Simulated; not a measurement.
# O4AsBPtCoF6, a composed functional: a self-consistent calculation at fixed positions

Program: an electronic-structure code (development build), plane waves with its own PAW datasets. The cell is a stack of two films. It was generated, and needn't be a real material.

## Input

Lengths are in Å, energies in eV and positions fractional. Keys for the starting density, mixing and convergence are left out.

```yaml
crystal:
  lattice:
    - [4.784669, 0.003211, 0.02542]
    - [-2.389484, 4.208393, -0.023768]
    - [0.046983, -0.023021, 8.765818]
  atoms:
    - { symbol: O, position: [0.241118, 0.897839, 0.075321] }
    - { symbol: O, position: [0.747001, 0.620385, 0.177169] }
    - { symbol: O, position: [0.105618, 0.203973, 0.236138] }
    - { symbol: O, position: [0.267112, 0.789325, 0.321831] }
    - { symbol: As, position: [0.426354, 0.551509, 0.302587] }
    - { symbol: B, position: [0.092206, 0.882449, 0.21272] }
    - { symbol: Pt, position: [0.79668, 0.75356, 0.77807] }
    - { symbol: Co, position: [0.450672, 0.050391, 0.488357] }
    - { symbol: F, position: [0.07976, 0.76877, 0.618139] }
    - { symbol: F, position: [0.698692, 0.962384, 0.623499] }
    - { symbol: F, position: [0.49395, 0.415523, 0.63947] }
    - { symbol: F, position: [0.470111, 0.690056, 0.909457] }
    - { symbol: F, position: [0.810892, 0.433082, 0.918079] }
    - { symbol: F, position: [0.066419, 0.033325, 0.905292] }
kpoints:
  mp_grid: { grid: [4, 4, 2], shift: [0.0, 0.5, 0.0] }
magnetization:
  spin_polarized: false
scf:
  occupations: { method: fermi_dirac, width: 0.0571 }
  lower_state_search: "off"
hamiltonian:
  pseudopotentials: { kind: paw }
  xc: { exchange: { pbe: 0.59, rpw86: 0.41 }, correlation: lyp }
basis:
  ecutwfc: 420
```

## Result

- Free energy: -29845.9242 eV per cell, -2131.8517 eV per atom (its zero depends on the PAW datasets)
- Energy extrapolated to zero smearing: -29845.8495 eV per cell
- Valence electrons: 119
- k-points at the start of the run: 16
- Spin: not polarised

Electrons near each atom are the smooth valence density's integral over a sphere (radii in Å: O 0.95, As 1.40, B 1.15, Pt 1.40, Co 1.39, F 0.96). The spheres may overlap, only waves up to 11 Å⁻¹ are summed, and the values aren't ionic charges.

| Atom | Electrons |
|---|---|
| O 1 | 5.61 |
| O 2 | 5.74 |
| O 3 | 5.83 |
| O 4 | 6.00 |
| As 5 | 15.68 |
| B 6 | 4.91 |
| Pt 7 | 18.09 |
| Co 8 | 16.80 |
| F 9 | 6.75 |
| F 10 | 6.79 |
| F 11 | 6.72 |
| F 12 | 6.71 |
| F 13 | 6.59 |
| F 14 | 6.76 |

Long-wave Fourier components of the smooth valence density, as its integral over the cell times exp(-iG·r), in electrons:

| h k l | d, Å | Re | Im |
|---|---|---|---|
| 0 0 1 | 8.765 | -8.19 | 6.06 |
| 0 0 2 | 4.383 | -10.2 | 6.23 |
| 0 1 0 | 4.210 | 6.42 | 26.6 |
| 1 0 0 | 4.162 | -15.8 | -1.34 |
| 1 -1 0 | 4.157 | 15.1 | -12.9 |
| 0 1 -1 | 3.803 | -2.77 | -1.89 |
| 0 1 1 | 3.787 | -18.8 | 12.2 |
| 1 -1 1 | 3.774 | 19.9 | 8.92 |
| 1 0 1 | 3.770 | -4.63 | 15.3 |
| 1 0 -1 | 3.750 | 46.0 | -0.23 |
| 1 -1 -1 | 3.739 | 5.62 | -5.30 |
| 0 1 -2 | 3.044 | 21.8 | -7.56 |
| 1 -1 2 | 3.034 | -40.4 | -9.45 |
| 1 0 2 | 3.028 | -6.24 | -11.9 |

This state isn't known to be the ground state.
